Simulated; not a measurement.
# Ta2Al6, r2SCAN: a self-consistent calculation at fixed positions

Program: an electronic-structure code (development build), plane waves with its own PAW datasets. The cell is disordered. It was generated, and needn't be a real material.

## Input

Lengths are in Å, energies in eV and positions fractional. Keys for the starting density, mixing and convergence are left out.

```yaml
crystal:
  lattice:
    - [4.817948, -0.509689, -0.154288]
    - [-0.131499, 4.288786, 1.205318]
    - [0.000682, -0.376765, 6.141396]
  atoms:
    - { symbol: Ta, position: [0.440019, 0.356937, 0.298948] }
    - { symbol: Ta, position: [0.18738, 0.21093, 0.733535] }
    - { symbol: Al, position: [0.893608, 0.057366, 0.392468] }
    - { symbol: Al, position: [0.325305, 0.894401, 0.106532] }
    - { symbol: Al, position: [0.31133, 0.782799, 0.518849] }
    - { symbol: Al, position: [0.789994, 0.991483, 0.020057] }
    - { symbol: Al, position: [0.954973, 0.594506, 0.292021] }
    - { symbol: Al, position: [0.638042, 0.598995, 0.809602] }
kpoints:
  mp_grid: { grid: [4, 4, 3], shift: [0.5, 0.5, 0.5] }
magnetization:
  spin_polarized: false
scf:
  occupations: { method: methfessel_paxton, width: 0.1259 }
  lower_state_search: "off"
hamiltonian:
  pseudopotentials: { kind: paw }
  xc: r2scan
basis:
  ecutwfc: 500
```

## Result

- Free energy: -23124.8270 eV per cell, -2890.6034 eV per atom (its zero depends on the PAW datasets)
- Energy extrapolated to zero smearing: -23124.8256 eV per cell
- Valence electrons: 44
- k-points at the start of the run: 24
- Spin: not polarised

Electrons near each atom are the smooth valence density's integral over a sphere (radii in Å: Ta 1.40, Al 1.40). The spheres may overlap, only waves up to 11 Å⁻¹ are summed, and the values aren't ionic charges.

| Atom | Electrons |
|---|---|
| Ta 1 | 11.48 |
| Ta 2 | 11.33 |
| Al 3 | 2.71 |
| Al 4 | 2.92 |
| Al 5 | 2.81 |
| Al 6 | 2.66 |
| Al 7 | 2.97 |
| Al 8 | 2.13 |

Long-wave Fourier components of the smooth valence density, as its integral over the cell times exp(-iG·r), in electrons:

| h k l | d, Å | Re | Im |
|---|---|---|---|
| 0 0 1 | 6.014 | -4.20 | -2.29 |
| 1 0 0 | 4.800 | -4.47 | -11.4 |
| 0 1 0 | 4.316 | -1.62 | -12.6 |
| 0 1 1 | 3.917 | 4.09 | 8.69 |
| 1 0 1 | 3.760 | 5.42 | 11.2 |
| 1 0 -1 | 3.744 | -3.16 | -5.78 |
| 1 -1 0 | 3.453 | 13.5 | -2.22 |
| 1 -1 -1 | 3.233 | 2.49 | -1.36 |
| 0 1 -1 | 3.203 | 0.03 | -2.74 |
| 1 1 0 | 3.011 | -2.56 | 2.00 |
| 0 0 2 | 3.007 | -11.5 | 2.84 |
| 1 1 1 | 2.869 | 9.26 | -7.84 |
| 1 -1 1 | 2.802 | -5.78 | 2.38 |
| 0 1 2 | 2.753 | 4.24 | 6.58 |

This state isn't known to be the ground state.
